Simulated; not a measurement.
# Y3K3S6, PBE: a self-consistent calculation at fixed positions

Program: an electronic-structure code (development build), plane waves with its own PAW datasets. The cell is a slab in vacuum. It was generated, and needn't be a real material.

## Input

Lengths are in Å, energies in eV and positions fractional. Keys for the starting density, mixing and convergence are left out.

```yaml
crystal:
  lattice:
    - [6.934351, 0.0, 0.0]
    - [1.096806, -7.561727, 0.0]
    - [0.0, 0.0, 13.228464]
  atoms:
    - { symbol: "Y", position: [0.303734, 0.442622, 0.057325] }
    - { symbol: "Y", position: [0.837618, 0.450672, 0.18135] }
    - { symbol: "Y", position: [0.339541, 0.354673, 0.337788] }
    - { symbol: K, position: [0.590654, 0.91716, 0.101661] }
    - { symbol: K, position: [0.05044, 0.857757, 0.27588] }
    - { symbol: K, position: [0.584798, 0.777844, 0.435887] }
    - { symbol: S, position: [0.993729, 0.647926, 0.092368] }
    - { symbol: S, position: [0.455809, 0.551981, 0.233181] }
    - { symbol: S, position: [0.983642, 0.561395, 0.372067] }
    - { symbol: S, position: [0.728331, 0.280605, 0.043798] }
    - { symbol: S, position: [0.206172, 0.242518, 0.175872] }
    - { symbol: S, position: [0.717524, 0.185145, 0.330104] }
kpoints:
  mp_grid: { grid: [3, 3, 1], shift: [0.0, 0.5, 0.0] }
magnetization:
  spin_polarized: false
scf:
  occupations: { method: fermi_dirac, width: 0.0303 }
  lower_state_search: "off"
hamiltonian:
  pseudopotentials: { kind: paw }
  xc: pbe
basis:
  ecutwfc: 420
```

## Result

- Free energy: -21586.0988 eV per cell, -1798.8416 eV per atom (its zero depends on the PAW datasets)
- Energy extrapolated to zero smearing: -21586.0988 eV per cell
- Valence electrons: 96
- k-points at the start of the run: 5
- Spin: not polarised

Electrons near each atom are the smooth valence density's integral over a sphere (radii in Å: Y 1.40, K 1.40, S 1.32). The spheres may overlap, only waves up to 11 Å⁻¹ are summed, and the values aren't ionic charges.

| Atom | Electrons |
|---|---|
| Y 1 | 9.01 |
| Y 2 | 9.15 |
| Y 3 | 9.10 |
| K 4 | 7.81 |
| K 5 | 7.91 |
| K 6 | 7.80 |
| S 7 | 5.56 |
| S 8 | 5.55 |
| S 9 | 5.31 |
| S 10 | 5.33 |
| S 11 | 5.52 |
| S 12 | 5.21 |

Long-wave Fourier components of the smooth valence density, as its integral over the cell times exp(-iG·r), in electrons:

| h k l | d, Å | Re | Im |
|---|---|---|---|
| 0 0 1 | 13.229 | 13.1 | -64.3 |
| 0 1 0 | 7.562 | -22.4 | -3.64 |
| 1 0 0 | 6.862 | -3.17 | 2.54 |
| 0 0 2 | 6.614 | -7.79 | -7.19 |
| 0 1 1 | 6.565 | -10.2 | 6.78 |
| 0 1 -1 | 6.565 | -3.25 | -22.6 |
| 1 0 1 | 6.092 | 1.55 | -2.25 |
| 1 0 -1 | 6.092 | 2.24 | 1.05 |
| 1 1 0 | 5.489 | -9.20 | 13.1 |
| 1 1 1 | 5.070 | 8.09 | 8.39 |
| 1 1 -1 | 5.070 | -8.03 | 0.74 |
| 0 1 2 | 4.979 | -0.62 | 7.84 |
| 0 1 -2 | 4.979 | 3.53 | 0.04 |
| 1 0 2 | 4.762 | -7.17 | 2.57 |

This state isn't known to be the ground state.
